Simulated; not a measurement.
# Sr2Cd4Sb4, RPBE: a self-consistent calculation at fixed positions

Program: an electronic-structure code (development build), plane waves with its own PAW datasets. The cell is a known structure type with other elements put in, at an estimated volume, with no exact symmetry. It was generated, and needn't be a real material.

## Input

Lengths are in Å, energies in eV and positions fractional. Keys for the starting density, mixing and convergence are left out.

```yaml
crystal:
  lattice:
    - [6.75890963, 3.82109322, -0.08630234]
    - [-2.30485422, 3.91095917, 0.00769038]
    - [-0.07806462, -0.03032087, 7.56694839]
  atoms:
    - { symbol: Sr, position: [0.00836, 0.992557, 0.993801] }
    - { symbol: Sr, position: [0.500775, 0.48928, 0.991416] }
    - { symbol: Cd, position: [0.161444, 0.513218, 0.637826] }
    - { symbol: Cd, position: [0.669247, 0.018698, 0.624993] }
    - { symbol: Cd, position: [0.333086, 0.009834, 0.372295] }
    - { symbol: Cd, position: [0.840031, 0.524815, 0.354318] }
    - { symbol: Sb, position: [0.181578, 0.502409, 0.259106] }
    - { symbol: Sb, position: [0.671368, 0.0113, 0.254662] }
    - { symbol: Sb, position: [0.322286, 0.990091, 0.749379] }
    - { symbol: Sb, position: [0.828093, 0.495052, 0.765279] }
kpoints:
  mp_grid: { grid: [3, 4, 3], shift: [0.5, 0.0, 0.5] }
magnetization:
  spin_polarized: false
scf:
  occupations: { method: fermi_dirac }
  lower_state_search: "off"
hamiltonian:
  pseudopotentials: { kind: paw }
  xc: rpbe
basis:
  ecutwfc: 420
```

## Result

- Free energy: -66128.5698 eV per cell, -6612.8570 eV per atom (its zero depends on the PAW datasets)
- Energy extrapolated to zero smearing: -66128.5674 eV per cell
- Valence electrons: 160
- k-points at the start of the run: 19
- Spin: not polarised

Electrons near each atom are the smooth valence density's integral over a sphere (radii in Å: Sr 1.40, Cd 1.40, Sb 1.40). The spheres may overlap, only waves up to 11 Å⁻¹ are summed, and the values aren't ionic charges.

| Atom | Electrons |
|---|---|
| Sr 1 | 8.11 |
| Sr 2 | 8.11 |
| Cd 3 | 18.88 |
| Cd 4 | 18.82 |
| Cd 5 | 18.88 |
| Cd 6 | 18.83 |
| Sb 7 | 13.36 |
| Sb 8 | 13.35 |
| Sb 9 | 13.38 |
| Sb 10 | 13.34 |

Long-wave Fourier components of the smooth valence density, as its integral over the cell times exp(-iG·r), in electrons:

| h k l | d, Å | Re | Im |
|---|---|---|---|
| 1 0 0 | 7.762 | 1.14 | -0.98 |
| 0 0 1 | 7.566 | -32.2 | -0.02 |
| 1 0 -1 | 5.478 | -0.39 | 0.56 |
| 1 0 1 | 5.359 | 2.05 | 2.28 |
| 0 1 0 | 4.539 | 0.08 | 0.55 |
| 1 -1 0 | 3.949 | -40.9 | -4.05 |
| 0 1 1 | 3.897 | -2.47 | -0.39 |
| 1 1 0 | 3.888 | -37.5 | 3.95 |
| 0 1 -1 | 3.887 | -3.67 | -0.60 |
| 2 0 0 | 3.881 | -43.1 | -0.03 |
| 0 0 2 | 3.783 | -37.3 | 4.55 |
| 1 -1 -1 | 3.521 | 33.4 | 1.95 |
| 2 0 -1 | 3.484 | 22.9 | 0.60 |
| 1 -1 1 | 3.481 | 27.8 | -4.38 |

This state isn't known to be the ground state.
